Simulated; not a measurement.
# Sb, PBE: a self-consistent calculation at fixed positions

Program: an electronic-structure code (development build), plane waves with its own PAW datasets. The cell matches entry 9013009 of the Crystallography Open Database, at 1.041 times its volume per atom.

## Input

Lengths are in Å, energies in eV and positions fractional. Keys for the starting density, mixing and convergence are left out.

```yaml
crystal:
  lattice:
    - [0.0, 2.336003, 2.336003]
    - [2.336003, 0.0, 2.336003]
    - [2.336003, 2.336003, 0.0]
  atoms:
    - { symbol: Sb, position: [0.0, 0.0, 0.0] }
kpoints:
  mp_grid: { grid: [7, 7, 7], shift: [0.0, 0.0, 0.0] }
magnetization:
  spin_polarized: false
scf:
  occupations: { method: cold, width: 0.012 }
  lower_state_search: "off"
hamiltonian:
  pseudopotentials: { kind: paw }
  xc: pbe
basis:
  ecutwfc: 420
```

## Result

- Free energy: -6484.1233 eV per cell, -6484.1233 eV per atom (its zero depends on the PAW datasets)
- Energy extrapolated to zero smearing: -6484.1232 eV per cell
- Valence electrons: 15
- k-points at the start of the run: 20
- Spin: not polarised

Electrons near each atom are the smooth valence density's integral over a sphere (radii in Å: Sb 1.40). The spheres may overlap, only waves up to 11 Å⁻¹ are summed, and the values aren't ionic charges.

| Atom | Electrons |
|---|---|
| Sb 1 | 12.96 |

Long-wave Fourier components of the smooth valence density, as its integral over the cell times exp(-iG·r), in electrons:

| h k l | d, Å | Re | Im |
|---|---|---|---|
| 0 0 1 | 2.697 | 8.03 | 0.00 |
| 0 1 0 | 2.697 | 8.03 | 0.00 |
| 1 0 0 | 2.697 | 8.03 | 0.00 |
| 1 1 1 | 2.697 | 8.03 | 0.00 |
| 0 1 1 | 2.336 | 6.96 | 0.00 |
| 1 0 1 | 2.336 | 6.96 | 0.00 |
| 1 1 0 | 2.336 | 6.96 | 0.00 |
| 1 2 1 | 1.652 | 4.57 | 0.00 |
| 2 1 1 | 1.652 | 4.57 | 0.00 |
| 0 1 -1 | 1.652 | 4.57 | 0.00 |
| 1 0 -1 | 1.652 | 4.57 | 0.00 |
| 1 1 2 | 1.652 | 4.57 | 0.00 |
| 1 -1 0 | 1.652 | 4.57 | 0.00 |
| 1 1 -1 | 1.409 | 3.54 | 0.00 |

This state isn't known to be the ground state.
